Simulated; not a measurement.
# Pb2O7N2F2, a composed functional: a self-consistent calculation at fixed positions

Program: an electronic-structure code (development build), plane waves with its own PAW datasets. The cell is a slab in vacuum. It was generated, and needn't be a real material.

## Input

Lengths are in Å, energies in eV and positions fractional. Keys for the starting density, mixing and convergence are left out.

```yaml
crystal:
  lattice:
    - [5.157423, 0.0, 0.0]
    - [-0.151769, -10.521145, 0.0]
    - [0.0, 0.0, 20.00226484]
  atoms:
    - { symbol: Pb, position: [0.005014, 0.059242, 0.57504812] }
    - { symbol: Pb, position: [0.004424, 0.307847, 0.44543035] }
    - { symbol: O, position: [0.499465, 0.78903, 0.42495188] }
    - { symbol: O, position: [0.499843, 0.353255, 0.47978146] }
    - { symbol: O, position: [0.289241, 0.825012, 0.51963251] }
    - { symbol: O, position: [0.712658, 0.533204, 0.49789666] }
    - { symbol: O, position: [0.721545, 0.826834, 0.51846284] }
    - { symbol: O, position: [0.291507, 0.53144, 0.49780736] }
    - { symbol: "N", position: [0.50032, 0.816336, 0.48804971] }
    - { symbol: "N", position: [0.500841, 0.474904, 0.49320441] }
    - { symbol: F, position: [0.74626, 0.107813, 0.46919858] }
    - { symbol: F, position: [0.263014, 0.110078, 0.47106591] }
    - { symbol: O, position: [0.005276, 0.275846, 0.56180058] }
kpoints:
  mp_grid: { grid: [4, 2, 1], shift: [0.5, 0.5, 0.0] }
magnetization:
  spin_polarized: false
scf:
  occupations: { method: fermi_dirac }
  lower_state_search: "off"
hamiltonian:
  pseudopotentials: { kind: paw }
  xc: { exchange: b88, correlation: lyp }
efield:
  axis: 3
  dipole_correction: true
  amplitude: 0.19
basis:
  ecutwfc: 420
```

## Result

- Free energy: -30231.5396 eV per cell, -2325.5030 eV per atom (its zero depends on the PAW datasets)
- Energy extrapolated to zero smearing: -30231.3204 eV per cell
- Valence electrons: 94
- k-points at the start of the run: 4
- Spin: not polarised

Electrons near each atom are the smooth valence density's integral over a sphere (radii in Å: Pb 1.40, O 0.95, N 1.02, F 0.96). The spheres may overlap, only waves up to 11 Å⁻¹ are summed, and the values aren't ionic charges.

| Atom | Electrons |
|---|---|
| Pb 1 | 11.72 |
| Pb 2 | 11.73 |
| O 3 | 5.75 |
| O 4 | 5.84 |
| O 5 | 5.85 |
| O 6 | 5.90 |
| O 7 | 5.78 |
| O 8 | 5.92 |
| N 9 | 6.38 |
| N 10 | 6.60 |
| F 11 | 6.56 |
| F 12 | 6.57 |
| O 13 | 5.39 |

Long-wave Fourier components of the smooth valence density, as its integral over the cell times exp(-iG·r), in electrons:

| h k l | d, Å | Re | Im |
|---|---|---|---|
| 0 0 1 | 20.002 | -89.3 | -1.62 |
| 0 1 0 | 10.521 | 6.19 | -13.9 |
| 0 0 2 | 10.001 | 76.3 | 3.64 |
| 0 1 1 | 9.312 | -5.05 | 17.6 |
| 0 1 -1 | 9.312 | -4.63 | 7.71 |
| 0 1 2 | 7.249 | 2.39 | -17.5 |
| 0 1 -2 | 7.249 | 0.09 | -0.76 |
| 0 0 3 | 6.667 | -58.3 | -6.17 |
| 0 1 3 | 5.632 | 0.17 | 13.6 |
| 0 1 -3 | 5.632 | 6.70 | -5.21 |
| 0 2 0 | 5.261 | -4.30 | 5.45 |
| 1 0 0 | 5.157 | 2.64 | -0.67 |
| 0 2 1 | 5.088 | 7.22 | -0.21 |
| 0 2 -1 | 5.088 | 0.23 | -10.6 |

This state isn't known to be the ground state.
